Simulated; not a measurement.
# ErNi2GeSn, PBE: a self-consistent calculation at fixed positions

Program: an electronic-structure code (development build), plane waves with its own PAW datasets. The cell is a crystal's, with a point defect. It was generated, and needn't be a real material.

## Input

Lengths are in Å, energies in eV and positions fractional. Keys for the starting density, mixing and convergence are left out.

```yaml
crystal:
  lattice:
    - [-0.009666, 4.240195, -0.02686]
    - [4.202631, -0.009666, 0.037953]
    - [2.050555, 2.147767, -5.002483]
  atoms:
    - { symbol: Er, position: [0.015461, 0.984111, 0.988464] }
    - { symbol: Ni, position: [0.756024, 0.253286, 0.478049] }
    - { symbol: Ni, position: [0.234811, 0.754154, 0.491243] }
    - { symbol: Ge, position: [0.362781, 0.339261, 0.275101] }
    - { symbol: Sn, position: [0.627691, 0.63006, 0.771251] }
kpoints:
  mp_grid: { grid: [5, 5, 4], shift: [0.0, 0.0, 0.5] }
magnetization:
  spin_polarized: false
scf:
  occupations: { method: fermi_dirac }
  lower_state_search: "off"
hamiltonian:
  pseudopotentials: { kind: paw }
  xc: pbe
basis:
  ecutwfc: 420
```

## Result

- Free energy: -34086.9114 eV per cell, -6817.3823 eV per atom (its zero depends on the PAW datasets)
- Energy extrapolated to zero smearing: -34086.5919 eV per cell
- Valence electrons: 86
- k-points at the start of the run: 50
- Spin: not polarised

Electrons near each atom are the smooth valence density's integral over a sphere (radii in Å: Er 1.40, Ni 1.38, Ge 1.40, Sn 1.40). The spheres may overlap, only waves up to 11 Å⁻¹ are summed, and the values aren't ionic charges.

| Atom | Electrons |
|---|---|
| Er 1 | 19.96 |
| Ni 2 | 17.75 |
| Ni 3 | 17.79 |
| Ge 4 | 13.33 |
| Sn 5 | 12.63 |

Long-wave Fourier components of the smooth valence density, as its integral over the cell times exp(-iG·r), in electrons:

| h k l | d, Å | Re | Im |
|---|---|---|---|
| 0 0 1 | 5.007 | -14.1 | -2.50 |
| 1 0 1 | 3.922 | 0.91 | 2.01 |
| 0 1 0 | 3.900 | 4.15 | -0.43 |
| 1 0 0 | 3.887 | 4.67 | -2.83 |
| 0 1 1 | 3.850 | -1.16 | 4.28 |
| 1 -1 0 | 2.991 | 4.75 | -5.58 |
| 1 1 1 | 2.978 | 4.87 | -1.78 |
| 1 0 2 | 2.639 | 24.0 | -1.14 |
| 0 1 -1 | 2.637 | 27.0 | 2.34 |
| 1 0 -1 | 2.607 | 22.2 | -1.10 |
| 1 -1 1 | 2.593 | 36.1 | 0.74 |
| 0 1 2 | 2.591 | 24.9 | 2.94 |
| 1 1 0 | 2.564 | 35.0 | 1.55 |
| 1 1 2 | 2.555 | 39.3 | 4.73 |

This state isn't known to be the ground state.
